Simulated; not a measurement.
# B2Sr3Zn, r2SCAN: a self-consistent calculation at fixed positions

Program: an electronic-structure code (development build), plane waves with its own PAW datasets. The cell is a known structure type with other elements put in, at an estimated volume. It was generated, and needn't be a real material.

## Input

Lengths are in Å, energies in eV and positions fractional. Keys for the starting density, mixing and convergence are left out.

```yaml
crystal:
  lattice:
    - [2.994326, 5.186322, 0.0]
    - [-2.994326, 5.186322, 0.0]
    - [0.0, 0.0, 3.756519]
  atoms:
    - { symbol: B, position: [0.3333, 0.3334, 0.0] }
    - { symbol: B, position: [0.6666, 0.6667, 0.0] }
    - { symbol: Sr, position: [0.5, 0.5, 0.5] }
    - { symbol: Sr, position: [0.5, 0.0, 0.5] }
    - { symbol: Sr, position: [0.0, 0.5, 0.5] }
    - { symbol: Zn, position: [0.0, 0.0, 0.0] }
kpoints:
  mp_grid: { grid: [4, 4, 5], shift: [0.0, 0.0, 0.0] }
magnetization:
  spin_polarized: false
scf:
  occupations: { method: fermi_dirac, width: 0.0562 }
  lower_state_search: "off"
hamiltonian:
  pseudopotentials: { kind: paw }
  xc: r2scan
basis:
  ecutwfc: 500
```

## Result

- Free energy: -14296.0207 eV per cell, -2382.6701 eV per atom (its zero depends on the PAW datasets)
- Energy extrapolated to zero smearing: -14295.9848 eV per cell
- Valence electrons: 48
- k-points at the start of the run: 21
- Spin: not polarised

Electrons near each atom are the smooth valence density's integral over a sphere (radii in Å: B 1.15, Sr 1.40, Zn 1.40). The spheres may overlap, only waves up to 11 Å⁻¹ are summed, and the values aren't ionic charges.

| Atom | Electrons |
|---|---|
| B 1 | 2.66 |
| B 2 | 2.66 |
| Sr 3 | 8.40 |
| Sr 4 | 8.40 |
| Sr 5 | 8.40 |
| Zn 6 | 10.96 |

Long-wave Fourier components of the smooth valence density, as its integral over the cell times exp(-iG·r), in electrons:

| h k l | d, Å | Re | Im |
|---|---|---|---|
| 0 1 0 | 5.186 | 0.66 | 0.00 |
| 1 0 0 | 5.186 | 0.66 | 0.00 |
| 1 1 0 | 5.186 | 0.66 | 0.00 |
| 0 0 1 | 3.756 | -4.20 | 0.00 |
| 0 1 1 | 3.042 | 11.8 | 0.00 |
| 0 1 -1 | 3.042 | 11.8 | 0.00 |
| 1 0 1 | 3.042 | 11.8 | 0.00 |
| 1 0 -1 | 3.042 | 11.8 | 0.00 |
| 1 1 1 | 3.042 | 11.8 | 0.00 |
| 1 1 -1 | 3.042 | 11.8 | 0.00 |
| 1 -1 0 | 2.994 | 6.84 | 0.00 |
| 1 2 0 | 2.994 | 6.84 | 0.00 |
| 2 1 0 | 2.994 | 6.84 | 0.00 |
| 0 2 0 | 2.593 | 18.1 | 0.00 |

This state isn't known to be the ground state.
